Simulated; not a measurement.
# Sm6Ge10, a composed functional: a self-consistent calculation at fixed positions

Program: an electronic-structure code (development build), plane waves with its own PAW datasets. The cell is disordered. It was generated, and needn't be a real material.

## Input

Lengths are in Å, energies in eV and positions fractional. Keys for the starting density, mixing and convergence are left out.

```yaml
crystal:
  lattice:
    - [7.958211, -0.529027, -0.659992]
    - [-0.693556, 7.357452, -0.296783]
    - [-1.966492, 0.230399, 7.025295]
  atoms:
    - { symbol: Sm, position: [0.871984, 0.067794, 0.430798] }
    - { symbol: Sm, position: [0.639073, 0.668654, 0.158598] }
    - { symbol: Sm, position: [0.512109, 0.082788, 0.983648] }
    - { symbol: Sm, position: [0.979016, 0.293094, 0.058698] }
    - { symbol: Sm, position: [0.866718, 0.852297, 0.854587] }
    - { symbol: Sm, position: [0.299809, 0.322715, 0.536858] }
    - { symbol: Ge, position: [0.221374, 0.744357, 0.883742] }
    - { symbol: Ge, position: [0.667451, 0.469928, 0.81684] }
    - { symbol: Ge, position: [0.953554, 0.678861, 0.536814] }
    - { symbol: Ge, position: [0.604669, 0.095067, 0.624744] }
    - { symbol: Ge, position: [0.032364, 0.669505, 0.231038] }
    - { symbol: Ge, position: [0.312255, 0.393477, 0.964348] }
    - { symbol: Ge, position: [0.60271, 0.333886, 0.379758] }
    - { symbol: Ge, position: [0.212362, 0.913799, 0.487473] }
    - { symbol: Ge, position: [0.437128, 0.895604, 0.320036] }
    - { symbol: Ge, position: [0.42631, 0.711694, 0.694185] }
kpoints:
  mp_grid: { grid: [3, 3, 3], shift: [0.5, 0.0, 0.5] }
magnetization:
  spin_polarized: false
scf:
  occupations: { method: fermi_dirac }
  lower_state_search: "off"
hamiltonian:
  pseudopotentials: { kind: paw }
  xc: { exchange: { b88: 0.83, pbe: 0.17 }, correlation: pbe }
basis:
  ecutwfc: 420
```

## Result

- Free energy: -92616.1248 eV per cell, -5788.5078 eV per atom (its zero depends on the PAW datasets)
- Energy extrapolated to zero smearing: -92613.8787 eV per cell
- Valence electrons: 236
- k-points at the start of the run: 14
- Spin: not polarised

Electrons near each atom are the smooth valence density's integral over a sphere (radii in Å: Sm 1.40, Ge 1.40). The spheres may overlap, only waves up to 11 Å⁻¹ are summed, and the values aren't ionic charges.

| Atom | Electrons |
|---|---|
| Sm 1 | 13.79 |
| Sm 2 | 13.80 |
| Sm 3 | 13.75 |
| Sm 4 | 13.71 |
| Sm 5 | 13.76 |
| Sm 6 | 13.77 |
| Ge 7 | 12.87 |
| Ge 8 | 12.87 |
| Ge 9 | 12.95 |
| Ge 10 | 13.10 |
| Ge 11 | 12.98 |
| Ge 12 | 12.83 |
| Ge 13 | 12.87 |
| Ge 14 | 13.13 |
| Ge 15 | 12.92 |
| Ge 16 | 12.99 |

Long-wave Fourier components of the smooth valence density, as its integral over the cell times exp(-iG·r), in electrons:

| h k l | d, Å | Re | Im |
|---|---|---|---|
| 1 0 0 | 7.403 | -19.5 | 1.03 |
| 0 1 0 | 7.300 | 3.81 | 18.8 |
| 0 0 1 | 6.834 | -8.11 | 6.13 |
| 1 0 -1 | 6.227 | -5.59 | 15.2 |
| 1 -1 0 | 5.670 | -13.5 | -15.5 |
| 0 1 -1 | 5.090 | -17.6 | 2.95 |
| 1 -1 -1 | 4.986 | 7.50 | 10.8 |
| 0 1 1 | 4.894 | -26.4 | -1.65 |
| 1 1 0 | 4.827 | 5.99 | 21.6 |
| 1 1 -1 | 4.523 | 1.94 | -20.3 |
| 1 0 1 | 4.322 | 4.70 | -9.12 |
| 1 -1 1 | 3.928 | 3.55 | 23.6 |
| 2 0 -1 | 3.873 | 12.4 | 19.7 |
| 2 0 0 | 3.701 | 14.2 | 4.40 |

This state isn't known to be the ground state.
